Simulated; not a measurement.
# NdO2Fe, PBE: a self-consistent calculation at fixed positions

Program: an electronic-structure code (development build), plane waves with its own PAW datasets. The cell is a known structure type with other elements put in, at an estimated volume. It was generated, and needn't be a real material.

## Input

Lengths are in Å, energies in eV and positions fractional. Keys for the starting density, mixing and convergence are left out.

```yaml
crystal:
  lattice:
    - [3.89039355, 0.0, 0.0]
    - [0.0, 3.89039355, 0.0]
    - [0.0, 0.0, 3.25555506]
  atoms:
    - { symbol: Nd, position: [0.5, 0.5, 0.5], spin: 3, spin_axis: [1.0, 0.0, 0.0] }
    - { symbol: O, position: [0.5, 0.0, 0.0] }
    - { symbol: O, position: [0.0, 0.5, 0.0] }
    - { symbol: Fe, position: [0.0, 0.0, 0.0], spin: 4, spin_axis: [1.0, 0.0, 0.0] }
kpoints:
  mp_grid: { grid: [5, 5, 6], shift: [0.0, 0.0, 0.0] }
magnetization:
  noncollinear: true
  spin_orbit: false
  spin_spiral: { q: [0.0, 0.0, 0.0] }
scf:
  occupations: { method: cold, width: 0.1794 }
hamiltonian:
  pseudopotentials: { kind: paw }
  xc: pbe
basis:
  ecutwfc: 420
```

## Result

- Free energy: -12949.5827 eV per cell, -3237.3957 eV per atom (its zero depends on the PAW datasets)
- Energy extrapolated to zero smearing: -12949.5797 eV per cell
- Valence electrons: 42
- k-points at the start of the run: 24
- Spin: spinor wavefunctions

Electrons near each atom are the smooth valence density's integral over a sphere (radii in Å: Nd 1.40, O 0.95, Fe 1.40). The spheres may overlap, only waves up to 11 Å⁻¹ are summed, and the values aren't ionic charges. The spin moments are the program's own, under a smooth weight round each atom that overlaps its neighbours', so an atom can show some of a neighbour's spin and they needn't add up to the total. Each is in the spiral's frame at its atom.

| Atom | Electrons | Spin moment (x, y, z), μB |
|---|---|---|
| Nd 1 | 11.67 | 2.98, 0.00, 0.00 |
| O 2 | 5.73 | 0.31, 0.00, 0.00 |
| O 3 | 5.73 | 0.31, 0.00, 0.00 |
| Fe 4 | 16.25 | 2.32, 0.00, 0.00 |

Long-wave Fourier components of the smooth valence density, as its integral over the cell times exp(-iG·r), in electrons:

| h k l | d, Å | Re | Im |
|---|---|---|---|
| 0 1 0 | 3.890 | 4.26 | 0.00 |
| 1 0 0 | 3.890 | 4.26 | 0.00 |
| 0 0 1 | 3.256 | 13.9 | 0.00 |
| 1 1 0 | 2.751 | 8.36 | 0.00 |
| 1 -1 0 | 2.751 | 8.36 | 0.00 |
| 0 1 1 | 2.497 | 15.1 | 0.00 |
| 0 1 -1 | 2.497 | 15.1 | 0.00 |
| 1 0 1 | 2.497 | 15.1 | 0.00 |
| 1 0 -1 | 2.497 | 15.1 | 0.00 |
| 1 1 1 | 2.101 | -1.28 | 0.00 |
| 1 1 -1 | 2.101 | -1.28 | 0.00 |
| 1 -1 1 | 2.101 | -1.28 | 0.00 |
| 1 -1 -1 | 2.101 | -1.28 | 0.00 |
| 0 2 0 | 1.945 | 17.0 | 0.00 |

A later search on this cell and these settings reached a state 47 meV per atom lower, so the state above isn't the ground state. An open f shell has many self-consistent states, and a run often ends in a higher one.
